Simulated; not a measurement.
# Ge2Zn2P4, PBE: a self-consistent calculation at fixed positions

Program: an electronic-structure code (development build), plane waves with its own PAW datasets. The cell matches entry 2310649 of the Crystallography Open Database, at 1.038 times its volume per atom.

## Input

Lengths are in Å, energies in eV and positions fractional. Keys for the starting density, mixing and convergence are left out.

```yaml
crystal:
  lattice:
    - [0.0, 5.52756, 0.0]
    - [5.52756, 0.0, 0.0]
    - [2.76378, 2.76378, -5.44657]
  atoms:
    - { symbol: Ge, position: [0.5, 0.5, 0.0] }
    - { symbol: Ge, position: [0.25, 0.75, 0.5] }
    - { symbol: Zn, position: [0.0, 0.0, 0.0] }
    - { symbol: Zn, position: [0.75, 0.25, 0.5] }
    - { symbol: P, position: [0.375, 0.389, 0.75] }
    - { symbol: P, position: [0.611, 0.125, 0.25] }
    - { symbol: P, position: [0.875, 0.861, 0.75] }
    - { symbol: P, position: [0.139, 0.625, 0.25] }
kpoints:
  mp_grid: { grid: [4, 4, 4], shift: [0.0, 0.0, 0.5] }
magnetization:
  spin_polarized: false
scf:
  occupations: { method: fermi_dirac }
  lower_state_search: "off"
hamiltonian:
  pseudopotentials: { kind: paw }
  xc: pbe
total_charge: 2
basis:
  ecutwfc: 420
```

## Result

- Free energy: -18264.9149 eV per cell, -2283.1144 eV per atom (its zero depends on the PAW datasets)
- Energy extrapolated to zero smearing: -18264.8294 eV per cell
- Valence electrons: 70
- k-points at the start of the run: 11
- Spin: not polarised

Electrons near each atom are the smooth valence density's integral over a sphere (radii in Å: Ge 1.40, Zn 1.40, P 1.39). The spheres may overlap, only waves up to 11 Å⁻¹ are summed, and the values aren't ionic charges.

| Atom | Electrons |
|---|---|
| Ge 1 | 13.06 |
| Ge 2 | 13.06 |
| Zn 3 | 11.24 |
| Zn 4 | 11.24 |
| P 5 | 4.38 |
| P 6 | 4.38 |
| P 7 | 4.38 |
| P 8 | 4.38 |

Long-wave Fourier components of the smooth valence density, as its integral over the cell times exp(-iG·r), in electrons:

| h k l | d, Å | Re | Im |
|---|---|---|---|
| 0 1 0 | 4.929 | -1.96 | 1.96 |
| 0 1 1 | 4.929 | -1.96 | -1.96 |
| 1 0 0 | 4.929 | -1.96 | -1.96 |
| 1 0 1 | 4.929 | -1.96 | 1.96 |
| 1 1 0 | 3.175 | 37.1 | 7.78 |
| 1 1 2 | 3.175 | 37.1 | -7.78 |
| 1 -1 1 | 3.175 | 37.1 | 7.78 |
| 1 -1 -1 | 3.175 | 37.1 | -7.78 |
| 0 1 2 | 3.035 | -0.98 | 0.98 |
| 0 1 -1 | 3.035 | -0.98 | -0.98 |
| 1 0 2 | 3.035 | -0.98 | -0.98 |
| 1 0 -1 | 3.035 | -0.98 | 0.98 |
| 0 2 1 | 2.764 | 28.8 | 0.00 |
| 2 0 1 | 2.764 | 28.8 | 0.00 |

This state isn't known to be the ground state.
